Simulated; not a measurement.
# Nb4Pt4Si4, BLYP: a self-consistent calculation at fixed positions

Program: an electronic-structure code (development build), plane waves with its own PAW datasets. The cell is a slab in vacuum. It was generated, and needn't be a real material.

## Input

Lengths are in Å, energies in eV and positions fractional. Keys for the starting density, mixing and convergence are left out.

```yaml
crystal:
  lattice:
    - [8.387097, 0.0, 0.0]
    - [-0.024394, 6.527358, 0.0]
    - [0.0, 0.0, 19.74980721]
  atoms:
    - { symbol: Nb, position: [0.287782, 0.01843, 0.51514046] }
    - { symbol: Nb, position: [0.783176, 0.47155, 0.51634836] }
    - { symbol: Nb, position: [0.425654, 0.522856, 0.4866365] }
    - { symbol: Nb, position: [0.920064, 0.979772, 0.49032134] }
    - { symbol: Pt, position: [0.614105, 0.153192, 0.44502622] }
    - { symbol: Pt, position: [0.098949, 0.364445, 0.44580175] }
    - { symbol: Pt, position: [0.104186, 0.654274, 0.55477667] }
    - { symbol: Pt, position: [0.601837, 0.841262, 0.55692988] }
    - { symbol: Si, position: [0.655311, 0.766277, 0.43038395] }
    - { symbol: Si, position: [0.165812, 0.723667, 0.43770832] }
    - { symbol: Si, position: [0.050771, 0.260108, 0.56961605] }
    - { symbol: Si, position: [0.553993, 0.227956, 0.56786787] }
kpoints:
  mp_grid: { grid: [2, 3, 1], shift: [0.5, 0.0, 0.0] }
magnetization:
  spin_polarized: false
scf:
  occupations: { method: fermi_dirac }
  lower_state_search: "off"
hamiltonian:
  pseudopotentials: { kind: paw }
  xc: blyp
efield:
  axis: 3
  dipole_correction: true
  amplitude: -0.042
basis:
  ecutwfc: 420
```

## Result

- Free energy: -71010.5290 eV per cell, -5917.5441 eV per atom (its zero depends on the PAW datasets)
- Energy extrapolated to zero smearing: -71010.2959 eV per cell
- Valence electrons: 140
- k-points at the start of the run: 3
- Spin: not polarised

Electrons near each atom are the smooth valence density's integral over a sphere (radii in Å: Nb 1.40, Pt 1.40, Si 1.40). The spheres may overlap, only waves up to 11 Å⁻¹ are summed, and the values aren't ionic charges.

| Atom | Electrons |
|---|---|
| Nb 1 | 11.04 |
| Nb 2 | 11.05 |
| Nb 3 | 11.07 |
| Nb 4 | 11.03 |
| Pt 5 | 16.89 |
| Pt 6 | 16.91 |
| Pt 7 | 16.92 |
| Pt 8 | 16.87 |
| Si 9 | 3.19 |
| Si 10 | 3.45 |
| Si 11 | 3.23 |
| Si 12 | 3.28 |

Long-wave Fourier components of the smooth valence density, as the integral over the cell of the density times exp(-iG·r), in electrons:

| h k l | d, Å | Re | Im |
|---|---|---|---|
| 0 0 1 | 19.750 | -132 | 1.08 |
| 0 0 2 | 9.875 | 109 | -1.87 |
| 1 0 0 | 8.387 | 0.14 | 1.44 |
| 1 0 1 | 7.720 | 0.04 | -1.33 |
| 1 0 -1 | 7.720 | -0.50 | -1.18 |
| 0 0 3 | 6.583 | -78.9 | 2.22 |
| 0 1 0 | 6.527 | -1.62 | 1.18 |
| 1 0 2 | 6.393 | 0.00 | 0.93 |
| 1 0 -2 | 6.393 | 0.89 | 0.62 |
| 0 1 1 | 6.198 | -10.7 | -0.33 |
| 0 1 -1 | 6.198 | 13.8 | -1.80 |
| 0 1 2 | 5.445 | 21.4 | -0.59 |
| 0 1 -2 | 5.445 | -24.0 | 2.05 |
| 1 0 3 | 5.178 | -0.20 | -0.36 |

This state isn't known to be the ground state.
